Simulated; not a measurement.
# Pt8Zr8Ge8, r2SCAN: a self-consistent calculation at fixed positions

Program: an electronic-structure code (development build), plane waves with its own PAW datasets. The cell is strained, with displaced atoms. It was generated, and needn't be a real material.

## Input

Lengths are in Å, energies in eV and positions fractional. Keys for the starting density, mixing and convergence are left out.

```yaml
crystal:
  lattice:
    - [6.762031, -0.063436, -0.005767]
    - [-0.075748, 8.214655, -0.000201]
    - [-0.006639, -0.000194, 7.572224]
  atoms:
    - { symbol: Pt, position: [0.1282, 0.118719, 0.07983] }
    - { symbol: Pt, position: [0.104392, 0.629422, 0.050097] }
    - { symbol: Pt, position: [0.380093, 0.353106, 0.584778] }
    - { symbol: Pt, position: [0.388383, 0.863785, 0.551903] }
    - { symbol: Pt, position: [0.630673, 0.132519, 0.467586] }
    - { symbol: Pt, position: [0.637522, 0.623334, 0.426798] }
    - { symbol: Pt, position: [0.854507, 0.365144, 0.934638] }
    - { symbol: Pt, position: [0.838268, 0.885075, 0.915655] }
    - { symbol: Zr, position: [0.027012, 0.130362, 0.681889] }
    - { symbol: Zr, position: [0.028859, 0.606565, 0.707922] }
    - { symbol: Zr, position: [0.480649, 0.360731, 0.189832] }
    - { symbol: Zr, position: [0.487674, 0.863117, 0.16628] }
    - { symbol: Zr, position: [0.544686, 0.152261, 0.84376] }
    - { symbol: Zr, position: [0.564848, 0.646125, 0.804671] }
    - { symbol: Zr, position: [0.975199, 0.380316, 0.322689] }
    - { symbol: Zr, position: [0.978838, 0.892856, 0.290184] }
    - { symbol: Ge, position: [0.247243, 0.130365, 0.392916] }
    - { symbol: Ge, position: [0.240223, 0.595933, 0.386383] }
    - { symbol: Ge, position: [0.265549, 0.356229, 0.867393] }
    - { symbol: Ge, position: [0.233935, 0.860484, 0.896913] }
    - { symbol: Ge, position: [0.769023, 0.137475, 0.133465] }
    - { symbol: Ge, position: [0.730539, 0.640019, 0.119659] }
    - { symbol: Ge, position: [0.755956, 0.38089, 0.618902] }
    - { symbol: Ge, position: [0.721689, 0.877518, 0.644841] }
kpoints:
  mp_grid: { grid: [3, 3, 3], shift: [0.0, 0.0, 0.0] }
magnetization:
  spin_polarized: false
scf:
  occupations: { method: fermi_dirac, width: 0.0119 }
  lower_state_search: "off"
hamiltonian:
  pseudopotentials: { kind: paw }
  xc: r2scan
basis:
  ecutwfc: 500
```

## Result

- Free energy: -168297.2011 eV per cell, -7012.3834 eV per atom (its zero depends on the PAW datasets)
- Energy extrapolated to zero smearing: -168297.1989 eV per cell
- Valence electrons: 352
- k-points at the start of the run: 14
- Spin: not polarised

Electrons near each atom are the smooth valence density's integral over a sphere (radii in Å: Pt 1.40, Zr 1.40, Ge 1.40). The spheres may overlap, only waves up to 11 Å⁻¹ are summed, and the values aren't ionic charges.

| Atom | Electrons |
|---|---|
| Pt 1 | 17.25 |
| Pt 2 | 17.21 |
| Pt 3 | 17.38 |
| Pt 4 | 17.13 |
| Pt 5 | 17.23 |
| Pt 6 | 17.19 |
| Pt 7 | 17.23 |
| Pt 8 | 17.40 |
| Zr 9 | 9.97 |
| Zr 10 | 10.03 |
| Zr 11 | 9.94 |
| Zr 12 | 10.05 |
| Zr 13 | 10.12 |
| Zr 14 | 10.14 |
| Zr 15 | 10.06 |
| Zr 16 | 9.97 |
| Ge 17 | 13.45 |
| Ge 18 | 13.21 |
| Ge 19 | 13.52 |
| Ge 20 | 13.36 |
| Ge 21 | 13.54 |
| Ge 22 | 13.53 |
| Ge 23 | 13.59 |
| Ge 24 | 13.84 |

Long-wave Fourier components of the smooth valence density, as the integral over the cell of the density times exp(-iG·r), in electrons:

| h k l | d, Å | Re | Im |
|---|---|---|---|
| 0 1 0 | 8.214 | 0.09 | -6.27 |
| 0 0 1 | 7.572 | 2.67 | 6.19 |
| 1 0 0 | 6.761 | -3.27 | 11.7 |
| 0 1 -1 | 5.567 | 3.03 | 8.10 |
| 0 1 1 | 5.567 | 5.18 | 5.85 |
| 1 -1 0 | 5.268 | 3.32 | 2.23 |
| 1 1 0 | 5.173 | -5.36 | -2.07 |
| 1 0 -1 | 5.048 | 51.8 | 9.18 |
| 1 0 1 | 5.039 | 41.7 | -0.73 |
| 1 -1 -1 | 4.327 | 3.28 | -1.04 |
| 1 -1 1 | 4.322 | -0.23 | -6.18 |
| 1 1 -1 | 4.274 | 12.8 | 9.30 |
| 1 1 1 | 4.269 | -4.72 | -2.51 |
| 0 2 0 | 4.107 | -14.2 | 0.36 |

This state isn't known to be the ground state.
